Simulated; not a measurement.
# Y3Ag3Mg3, r2SCAN: a self-consistent calculation at fixed positions

Program: an electronic-structure code (development build), plane waves with its own PAW datasets. The cell is a slab in vacuum. It was generated, and needn't be a real material.

## Input

Lengths are in Å, energies in eV and positions fractional. Keys for the starting density, mixing and convergence are left out.

```yaml
crystal:
  lattice:
    - [8.324077, 0.0, 0.0]
    - [1.261709, -8.309764, 0.0]
    - [0.0, 0.0, 18.51121058]
  atoms:
    - { symbol: "Y", position: [0.745002, 0.257976, 0.4979373] }
    - { symbol: "Y", position: [0.505182, 0.927374, 0.48210544] }
    - { symbol: "Y", position: [0.086766, 0.507415, 0.47360586] }
    - { symbol: Ag, position: [0.385877, 0.282507, 0.45918121] }
    - { symbol: Ag, position: [0.750831, 0.604132, 0.47140105] }
    - { symbol: Ag, position: [0.21131, 0.816371, 0.54081879] }
    - { symbol: Mg, position: [0.451772, 0.544478, 0.53544888] }
    - { symbol: Mg, position: [0.9001, 0.872811, 0.4913121] }
    - { symbol: Mg, position: [0.119195, 0.108228, 0.49727136] }
kpoints:
  mp_grid: { grid: [3, 2, 1], shift: [0.5, 0.0, 0.0] }
magnetization:
  spin_polarized: false
scf:
  occupations: { method: fermi_dirac }
  lower_state_search: "off"
hamiltonian:
  pseudopotentials: { kind: paw }
  xc: r2scan
efield:
  axis: 3
  dipole_correction: true
basis:
  ecutwfc: 500
```

## Result

- Free energy: -40163.0870 eV per cell, -4462.5652 eV per atom (its zero depends on the PAW datasets)
- Energy extrapolated to zero smearing: -40162.9254 eV per cell
- Valence electrons: 120
- k-points at the start of the run: 4
- Spin: not polarised

Electrons near each atom are the smooth valence density's integral over a sphere (radii in Å: Y 1.40, Ag 1.40, Mg 1.40). The spheres may overlap, only waves up to 11 Å⁻¹ are summed, and the values aren't ionic charges.

| Atom | Electrons |
|---|---|
| Y 1 | 8.74 |
| Y 2 | 8.70 |
| Y 3 | 8.74 |
| Ag 4 | 18.11 |
| Ag 5 | 18.13 |
| Ag 6 | 18.12 |
| Mg 7 | 8.88 |
| Mg 8 | 8.93 |
| Mg 9 | 8.94 |

Long-wave Fourier components of the smooth valence density, as the integral over the cell of the density times exp(-iG·r), in electrons:

| h k l | d, Å | Re | Im |
|---|---|---|---|
| 0 0 1 | 18.511 | -116 | -4.98 |
| 0 0 2 | 9.256 | 105 | 9.32 |
| 0 1 0 | 8.310 | -7.24 | 8.22 |
| 1 0 0 | 8.230 | -5.27 | -9.96 |
| 0 1 1 | 7.581 | 0.18 | -4.50 |
| 0 1 -1 | 7.581 | 13.3 | -11.4 |
| 1 0 1 | 7.520 | 9.55 | 10.9 |
| 1 0 -1 | 7.520 | -0.07 | 7.35 |
| 1 1 0 | 6.343 | 2.92 | -0.26 |
| 0 1 2 | 6.183 | 6.80 | 0.72 |
| 0 1 -2 | 6.183 | -17.6 | 13.5 |
| 0 0 3 | 6.170 | -89.1 | -12.6 |
| 1 0 2 | 6.150 | -12.3 | -9.98 |
| 1 0 -2 | 6.150 | 5.86 | -3.54 |

This state isn't known to be the ground state.
